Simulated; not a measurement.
# Sr6P8, PBE: a self-consistent calculation at fixed positions

Program: an electronic-structure code (development build), plane waves with its own PAW datasets. The cell is a known structure type with other elements put in, at an estimated volume. It was generated, and needn't be a real material.

## Input

Lengths are in Å, energies in eV and positions fractional. Keys for the starting density, mixing and convergence are left out.

```yaml
crystal:
  lattice:
    - [-7.032999, 0.0, 2.872267]
    - [0.0, 0.0, 5.744533]
    - [0.0, 8.552227, 2.872267]
  atoms:
    - { symbol: Sr, position: [0.50376, 0.15907, 0.16458] }
    - { symbol: Sr, position: [0.49624, 0.82741, 0.83542] }
    - { symbol: Sr, position: [0.99624, 0.91283, 0.66458] }
    - { symbol: Sr, position: [0.00376, 0.57365, 0.33542] }
    - { symbol: P, position: [0.8348, 0.8393, 0.9998] }
    - { symbol: P, position: [0.1652, 0.6739, 0.0002] }
    - { symbol: P, position: [0.6652, 0.9241, 0.4998] }
    - { symbol: P, position: [0.3348, 0.0891, 0.5002] }
    - { symbol: P, position: [0.3202, 0.425, 0.8456] }
    - { symbol: P, position: [0.6798, 0.5908, 0.1544] }
    - { symbol: P, position: [0.1798, 0.9952, 0.3456] }
    - { symbol: P, position: [0.8202, 0.5206, 0.6544] }
    - { symbol: Sr, position: [0.0, 0.25, 0.0] }
    - { symbol: Sr, position: [0.5, 0.5, 0.5] }
kpoints:
  mp_grid: { grid: [3, 4, 2], shift: [0.0, 0.0, 0.0] }
magnetization:
  spin_polarized: false
scf:
  occupations: { method: fermi_dirac }
  lower_state_search: "off"
hamiltonian:
  pseudopotentials: { kind: paw }
  xc: pbe
basis:
  ecutwfc: 420
```

## Result

- Free energy: -27324.3415 eV per cell, -1951.7387 eV per atom (its zero depends on the PAW datasets)
- Energy extrapolated to zero smearing: -27324.3380 eV per cell
- Valence electrons: 100
- k-points at the start of the run: 14
- Spin: not polarised

Electrons near each atom are the smooth valence density's integral over a sphere (radii in Å: Sr 1.40, P 1.39). The spheres may overlap, only waves up to 11 Å⁻¹ are summed, and the values aren't ionic charges.

| Atom | Electrons |
|---|---|
| Sr 1 | 8.11 |
| Sr 2 | 8.11 |
| Sr 3 | 8.11 |
| Sr 4 | 8.11 |
| P 5 | 4.70 |
| P 6 | 4.70 |
| P 7 | 4.70 |
| P 8 | 4.70 |
| P 9 | 4.60 |
| P 10 | 4.60 |
| P 11 | 4.60 |
| P 12 | 4.60 |
| Sr 13 | 8.10 |
| Sr 14 | 8.10 |

Long-wave Fourier components of the smooth valence density, as its integral over the cell times exp(-iG·r), in electrons:

| h k l | d, Å | Re | Im |
|---|---|---|---|
| 1 0 1 | 5.432 | 3.46 | 0.00 |
| 1 0 -1 | 5.432 | 3.46 | 0.00 |
| 0 1 0 | 5.078 | -0.14 | 6.90 |
| 1 1 0 | 5.078 | -6.90 | -0.14 |
| 0 1 1 | 5.078 | -6.90 | -0.14 |
| 1 1 1 | 5.078 | -0.14 | 6.90 |
| 0 0 2 | 4.276 | 8.31 | 0.00 |
| 0 1 -1 | 3.889 | 9.16 | -7.81 |
| 1 1 -1 | 3.889 | -7.81 | -9.16 |
| 1 1 2 | 3.889 | 9.16 | -7.81 |
| 0 1 2 | 3.889 | -7.81 | -9.16 |
| 1 0 2 | 3.654 | 9.12 | 0.00 |
| 1 0 -2 | 3.654 | -9.12 | 0.00 |
| 1 -1 0 | 3.553 | 3.63 | -3.78 |

This state isn't known to be the ground state.
